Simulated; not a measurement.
# Na, PBE: a self-consistent calculation at fixed positions

Program: an electronic-structure code (development build), plane waves with its own PAW datasets. The system is an isolated atom, molecule or cluster in a periodic box.

## Input

Lengths are in Å, energies in eV and positions fractional. Keys for the starting density, mixing and convergence are left out.

```yaml
crystal:
  lattice:
    - [5.4315, 0.0, 0.0]
    - [0.0, 9.31509, 0.0]
    - [0.0, 0.0, 7.654822]
  atoms:
    - { symbol: Na, position: [0.37444, 0.350717, 0.333808] }
kpoints:
  mp_grid: { grid: [1, 1, 1], shift: [0.0, 0.0, 0.0] }
magnetization:
  spin_polarized: false
scf:
  occupations: { method: fermi_dirac }
  lower_state_search: "off"
hamiltonian:
  pseudopotentials: { kind: paw }
  xc: pbe
basis:
  ecutwfc: 420
```

## Result

- Free energy: -1485.7467 eV per cell, -1485.7467 eV per atom (its zero depends on the PAW datasets)
- Energy extrapolated to zero smearing: -1485.6774 eV per cell
- Valence electrons: 9
- k-points at the start of the run: 1
- Spin: not polarised

Electrons near each atom are the smooth valence density's integral over a sphere (radii in Å: Na 1.40). The spheres may overlap, only waves up to 11 Å⁻¹ are summed, and the values aren't ionic charges.

| Atom | Electrons |
|---|---|
| Na 1 | 8.13 |

Long-wave Fourier components of the smooth valence density, as its integral over the cell times exp(-iG·r), in electrons:

| h k l | d, Å | Re | Im |
|---|---|---|---|
| 0 1 0 | 9.315 | -5.02 | -6.85 |
| 0 0 1 | 7.655 | -4.15 | -7.14 |
| 0 1 1 | 5.914 | -3.18 | 7.29 |
| 0 1 -1 | 5.914 | 7.90 | -0.84 |
| 1 0 0 | 5.431 | -5.42 | -5.46 |
| 1 1 0 | 4.692 | -1.17 | 7.42 |
| 1 -1 0 | 4.692 | 7.42 | -1.11 |
| 0 2 0 | 4.657 | -2.29 | 7.26 |
| 1 0 1 | 4.430 | -1.92 | 7.16 |
| 1 0 -1 | 4.430 | 7.17 | -1.87 |
| 1 1 1 | 4.000 | 6.76 | -2.62 |
| 1 1 -1 | 4.000 | -5.63 | -4.58 |
| 1 -1 1 | 4.000 | -4.53 | -5.66 |
| 1 -1 -1 | 4.000 | -2.67 | 6.74 |

This state isn't known to be the ground state.
